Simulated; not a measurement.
# La8I4Fe7Os, a composed functional: a self-consistent calculation at fixed positions

Program: an electronic-structure code (development build), plane waves with its own PAW datasets. The cell is a crystal's, with a point defect. It was generated, and needn't be a real material.

## Input

Lengths are in Å, energies in eV and positions fractional. Keys for the starting density, mixing and convergence are left out.

```yaml
crystal:
  lattice:
    - [6.035868, 3.608697, 0.206138]
    - [-2.083775, 3.73309, -0.096353]
    - [0.663247, -0.10497, 17.799349]
  atoms:
    - { symbol: La, position: [0.013607, 0.952654, 0.3859] }
    - { symbol: La, position: [0.482801, 0.515962, 0.394065] }
    - { symbol: La, position: [0.99905, 0.957468, 0.893145] }
    - { symbol: La, position: [0.517504, 0.518239, 0.902656] }
    - { symbol: La, position: [0.991665, 0.988535, 0.104418] }
    - { symbol: La, position: [0.478479, 0.484998, 0.102206] }
    - { symbol: La, position: [0.982477, 0.009529, 0.617607] }
    - { symbol: La, position: [0.495484, 0.470273, 0.60468] }
    - { symbol: I, position: [0.353893, 0.964413, 0.242777] }
    - { symbol: I, position: [0.820379, 0.473766, 0.259766] }
    - { symbol: I, position: [0.167177, 0.477177, 0.749714] }
    - { symbol: I, position: [0.667017, 0.95704, 0.74827] }
    - { symbol: Fe, position: [0.346687, 0.00475, 0.50152] }
    - { symbol: Fe, position: [0.82313, 0.497675, 0.498101] }
    - { symbol: Fe, position: [0.180688, 0.495259, 0.000686] }
    - { symbol: Fe, position: [0.645364, 0.022383, 0.006204] }
    - { symbol: Fe, position: [0.309973, 0.008488, 0.002862] }
    - { symbol: Fe, position: [0.823085, 0.522998, 0.999434] }
    - { symbol: Os, position: [0.169574, 0.513808, 0.494294] }
    - { symbol: Fe, position: [0.669698, 0.988765, 0.500584] }
kpoints:
  mp_grid: { grid: [3, 4, 1], shift: [0.0, 0.5, 0.0] }
magnetization:
  spin_polarized: false
scf:
  occupations: { method: cold, width: 0.0497 }
  lower_state_search: "off"
hamiltonian:
  pseudopotentials: { kind: paw }
  xc: { exchange: r2scan, correlation: pbe }
basis:
  ecutwfc: 500
```

## Result

- Free energy: -123019.2761 eV per cell, -6150.9638 eV per atom (its zero depends on the PAW datasets)
- Energy extrapolated to zero smearing: -123019.2722 eV per cell
- Valence electrons: 284
- k-points at the start of the run: 6
- Spin: not polarised

Electrons near each atom are the smooth valence density's integral over a sphere (radii in Å: La 1.40, I 1.40, Fe 1.40, Os 1.40). The spheres may overlap, only waves up to 11 Å⁻¹ are summed, and the values aren't ionic charges.

| Atom | Electrons |
|---|---|
| La 1 | 8.22 |
| La 2 | 8.32 |
| La 3 | 8.22 |
| La 4 | 8.29 |
| La 5 | 8.25 |
| La 6 | 8.32 |
| La 7 | 8.19 |
| La 8 | 8.27 |
| I 9 | 15.18 |
| I 10 | 15.17 |
| I 11 | 15.17 |
| I 12 | 15.17 |
| Fe 13 | 16.00 |
| Fe 14 | 15.83 |
| Fe 15 | 15.92 |
| Fe 16 | 15.85 |
| Fe 17 | 15.99 |
| Fe 18 | 15.77 |
| Os 19 | 14.98 |
| Fe 20 | 15.86 |

Long-wave Fourier components of the smooth valence density, as its integral over the cell times exp(-iG·r), in electrons:

| h k l | d, Å | Re | Im |
|---|---|---|---|
| 0 0 1 | 17.762 | 0.94 | -1.45 |
| 0 0 2 | 8.881 | 77.2 | -0.76 |
| 1 0 0 | 7.020 | -6.66 | 0.42 |
| 1 0 1 | 6.666 | -0.78 | -1.23 |
| 1 0 -1 | 6.399 | 1.30 | -7.57 |
| 0 0 3 | 5.921 | 6.44 | -4.50 |
| 1 0 2 | 5.674 | -5.61 | 1.65 |
| 1 0 -2 | 5.354 | -3.30 | -5.40 |
| 1 0 3 | 4.665 | -0.83 | -3.61 |
| 0 0 4 | 4.440 | 113 | -0.93 |
| 1 0 -3 | 4.398 | 8.16 | 2.23 |
| 0 1 0 | 4.270 | 0.48 | 5.90 |
| 0 1 -1 | 4.197 | -0.17 | -1.44 |
| 0 1 1 | 4.107 | -0.01 | -0.85 |

This state isn't known to be the ground state.
